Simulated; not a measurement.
# Ge4Ag4Li7, r2SCAN: a self-consistent calculation at fixed positions

Program: an electronic-structure code (development build), plane waves with its own PAW datasets. The cell is a crystal's, with a point defect. It was generated, and needn't be a real material.

## Input

Lengths are in Å, energies in eV and positions fractional. Keys for the starting density, mixing and convergence are left out.

```yaml
crystal:
  lattice:
    - [4.374245, 0.003838, 0.001072]
    - [-2.183799, 3.78517, -0.000247]
    - [-2.182579, 1.261513, 14.008856]
  atoms:
    - { symbol: Ge, position: [0.323136, 0.723434, 0.845517] }
    - { symbol: Ge, position: [0.726554, 0.33139, 0.134465] }
    - { symbol: Ge, position: [0.511901, 0.434654, 0.592966] }
    - { symbol: Ge, position: [0.475853, 0.57421, 0.406837] }
    - { symbol: Ag, position: [0.023936, 0.063731, 0.894403] }
    - { symbol: Ag, position: [0.062203, 0.942484, 0.11014] }
    - { symbol: Ag, position: [0.228025, 0.780323, 0.662254] }
    - { symbol: Ag, position: [0.777044, 0.238656, 0.333791] }
    - { symbol: Li, position: [0.546267, 0.374928, 0.77537] }
    - { symbol: Li, position: [0.388484, 0.547242, 0.213385] }
    - { symbol: Li, position: [0.874709, 0.075844, 0.71011] }
    - { symbol: Li, position: [0.114458, 0.930522, 0.283095] }
    - { symbol: Li, position: [0.153784, 0.826007, 0.469221] }
    - { symbol: Li, position: [0.803132, 0.109489, 0.522753] }
    - { symbol: Li, position: [0.641259, 0.328456, 0.966637] }
kpoints:
  mp_grid: { grid: [5, 5, 2], shift: [0.5, 0.5, 0.5] }
magnetization:
  spin_polarized: false
scf:
  occupations: { method: cold, width: 0.0103 }
  lower_state_search: "off"
hamiltonian:
  pseudopotentials: { kind: paw }
  xc: r2scan
basis:
  ecutwfc: 500
```

## Result

- Free energy: -49066.1151 eV per cell, -3271.0743 eV per atom (its zero depends on the PAW datasets)
- Energy extrapolated to zero smearing: -49066.1150 eV per cell
- Valence electrons: 153
- k-points at the start of the run: 25
- Spin: not polarised

Electrons near each atom are the smooth valence density's integral over a sphere (radii in Å: Ge 1.40, Ag 1.40, Li 1.40). The spheres may overlap, only waves up to 11 Å⁻¹ are summed, and the values aren't ionic charges.

| Atom | Electrons |
|---|---|
| Ge 1 | 13.05 |
| Ge 2 | 13.14 |
| Ge 3 | 13.03 |
| Ge 4 | 13.03 |
| Ag 5 | 18.23 |
| Ag 6 | 18.27 |
| Ag 7 | 18.29 |
| Ag 8 | 18.18 |
| Li 9 | 2.97 |
| Li 10 | 2.84 |
| Li 11 | 2.91 |
| Li 12 | 2.95 |
| Li 13 | 2.88 |
| Li 14 | 2.87 |
| Li 15 | 2.84 |

Long-wave Fourier components of the smooth valence density, as its integral over the cell times exp(-iG·r), in electrons:

| h k l | d, Å | Re | Im |
|---|---|---|---|
| 0 0 1 | 14.009 | 0.81 | 0.86 |
| 0 0 2 | 7.005 | -7.42 | -0.61 |
| 0 0 3 | 4.670 | -1.09 | -1.29 |
| 1 0 0 | 3.776 | 4.09 | -6.41 |
| 0 1 0 | 3.772 | 5.69 | -1.20 |
| 1 -1 -1 | 3.770 | 14.4 | -9.47 |
| 1 0 -1 | 3.730 | -2.55 | 1.63 |
| 0 1 1 | 3.727 | 1.75 | -0.07 |
| 1 -1 0 | 3.725 | -1.09 | -8.34 |
| 1 0 1 | 3.566 | 58.9 | -6.10 |
| 0 1 -1 | 3.563 | 48.4 | -7.22 |
| 1 -1 -2 | 3.561 | 61.0 | -5.09 |
| 0 0 4 | 3.502 | -63.6 | -1.55 |
| 1 0 -2 | 3.455 | 3.55 | 4.03 |

This state isn't known to be the ground state.
